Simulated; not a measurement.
# ScV2O8K3, PBE: a self-consistent calculation at fixed positions

Program: an electronic-structure code (development build), plane waves with its own PAW datasets. The cell is disordered. It was generated, and needn't be a real material.

## Input

Lengths are in Å, energies in eV and positions fractional. Keys for the starting density, mixing and convergence are left out.

```yaml
crystal:
  lattice:
    - [5.887475, 0.009377, -0.290854]
    - [0.509529, 6.513768, -1.030803]
    - [0.270726, -1.794337, 6.367294]
  atoms:
    - { symbol: Sc, position: [0.718129, 0.303817, 0.645773] }
    - { symbol: V, position: [0.491786, 0.43214, 0.074768] }
    - { symbol: V, position: [0.973843, 0.987339, 0.783328] }
    - { symbol: O, position: [0.089409, 0.242999, 0.121153] }
    - { symbol: O, position: [0.338409, 0.915627, 0.877302] }
    - { symbol: O, position: [0.48238, 0.390615, 0.39533] }
    - { symbol: O, position: [0.789869, 0.722566, 0.881941] }
    - { symbol: O, position: [0.77492, 0.296886, 0.232439] }
    - { symbol: O, position: [0.721185, 0.021023, 0.059266] }
    - { symbol: O, position: [0.979309, 0.165221, 0.334644] }
    - { symbol: O, position: [0.307782, 0.626454, 0.410076] }
    - { symbol: K, position: [0.387519, 0.98027, 0.29058] }
    - { symbol: K, position: [0.913742, 0.703904, 0.266355] }
    - { symbol: K, position: [0.192996, 0.51912, 0.727662] }
kpoints:
  mp_grid: { grid: [3, 3, 3], shift: [0.0, 0.5, 0.0] }
magnetization:
  spin_polarized: false
scf:
  occupations: { method: fermi_dirac }
  lower_state_search: "off"
hamiltonian:
  pseudopotentials: { kind: paw }
  xc: pbe
basis:
  ecutwfc: 420
```

## Result

- Free energy: -17090.3535 eV per cell, -1220.7395 eV per atom (its zero depends on the PAW datasets)
- Energy extrapolated to zero smearing: -17090.0454 eV per cell
- Valence electrons: 112
- k-points at the start of the run: 14
- Spin: not polarised

Electrons near each atom are the smooth valence density's integral over a sphere (radii in Å: Sc 1.40, V 1.40, O 0.95, K 1.40). The spheres may overlap, only waves up to 11 Å⁻¹ are summed, and the values aren't ionic charges.

| Atom | Electrons |
|---|---|
| Sc 1 | 9.38 |
| V 2 | 11.68 |
| V 3 | 11.62 |
| O 4 | 5.33 |
| O 5 | 5.35 |
| O 6 | 5.46 |
| O 7 | 5.42 |
| O 8 | 5.40 |
| O 9 | 5.36 |
| O 10 | 5.43 |
| O 11 | 5.41 |
| K 12 | 7.92 |
| K 13 | 7.90 |
| K 14 | 7.96 |

Long-wave Fourier components of the smooth valence density, as its integral over the cell times exp(-iG·r), in electrons:

| h k l | d, Å | Re | Im |
|---|---|---|---|
| 0 0 1 | 6.025 | 9.29 | -8.82 |
| 0 1 0 | 5.997 | -1.47 | -11.0 |
| 1 0 0 | 5.870 | 2.33 | 5.58 |
| 0 1 -1 | 5.555 | 16.1 | -2.50 |
| 1 1 0 | 4.401 | 24.1 | 7.07 |
| 1 0 1 | 4.272 | -1.85 | 14.3 |
| 1 1 -1 | 4.152 | -1.25 | -4.99 |
| 1 0 -1 | 4.140 | -0.56 | -4.51 |
| 1 -1 0 | 4.015 | 6.25 | -0.32 |
| 1 -1 1 | 3.927 | 10.8 | 0.81 |
| 0 1 1 | 3.574 | -1.28 | 7.45 |
| 0 1 -2 | 3.295 | 11.3 | -12.7 |
| 0 2 -1 | 3.281 | 13.0 | -4.45 |
| 1 1 1 | 3.157 | -11.2 | 4.36 |

This state isn't known to be the ground state.
